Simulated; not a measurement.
# NbCd, PBE with spin-orbit coupling: a self-consistent calculation at fixed positions

Program: an electronic-structure code (development build), plane waves with its own PAW datasets. The cell is a known structure type with other elements put in, at an estimated volume. It was generated, and needn't be a real material.

## Input

Lengths are in Å, energies in eV and positions fractional. Keys for the starting density, mixing and convergence are left out.

```yaml
crystal:
  lattice:
    - [0.0, 2.73732899, 2.73732899]
    - [2.73732899, 0.0, 2.73732899]
    - [2.73732899, 2.73732899, 0.0]
  atoms:
    - { symbol: Nb, position: [0.0, 0.0, 0.0], spin: 1, spin_axis: [0.70711, 0.70711, 0.0] }
    - { symbol: Cd, position: [0.5, 0.5, 0.5] }
kpoints:
  mp_grid: { grid: [6, 6, 6], shift: [0.0, 0.0, 0.0] }
magnetization:
  noncollinear: true
  spin_orbit: true
scf:
  occupations: { method: fermi_dirac }
hamiltonian:
  pseudopotentials: { kind: paw_fr }
  xc: pbe
basis:
  ecutwfc: 420
```

## Result

- Free energy: -12808.3184 eV per cell, -6404.1592 eV per atom (its zero depends on the PAW datasets)
- Energy extrapolated to zero smearing: -12808.2868 eV per cell
- Valence electrons: 33
- k-points at the start of the run: 46
- Spin: spinor wavefunctions, with every site's spin moment under 0.01 μB

Electrons near each atom are the smooth valence density's integral over a sphere (radii in Å: Nb 1.40, Cd 1.40). The spheres may overlap, only waves up to 11 Å⁻¹ are summed, and the values aren't ionic charges.

| Atom | Electrons |
|---|---|
| Nb 1 | 11.17 |
| Cd 2 | 19.18 |

Long-wave Fourier components of the smooth valence density, as its integral over the cell times exp(-iG·r), in electrons:

| h k l | d, Å | Re | Im |
|---|---|---|---|
| 0 0 1 | 3.161 | -6.82 | 0.00 |
| 0 1 0 | 3.161 | -6.82 | 0.00 |
| 1 0 0 | 3.161 | -6.82 | 0.00 |
| 1 1 1 | 3.161 | -6.82 | 0.00 |
| 0 1 1 | 2.737 | 18.5 | 0.00 |
| 1 0 1 | 2.737 | 18.5 | 0.00 |
| 1 1 0 | 2.737 | 18.5 | 0.00 |
| 0 1 -1 | 1.936 | 12.3 | 0.00 |
| 1 0 -1 | 1.936 | 12.3 | 0.00 |
| 1 1 2 | 1.936 | 12.3 | 0.00 |
| 1 2 1 | 1.936 | 12.3 | 0.00 |
| 1 -1 0 | 1.936 | 12.3 | 0.00 |
| 2 1 1 | 1.936 | 12.3 | 0.00 |
| 1 1 -1 | 1.651 | -4.47 | 0.00 |

This state isn't known to be the ground state.
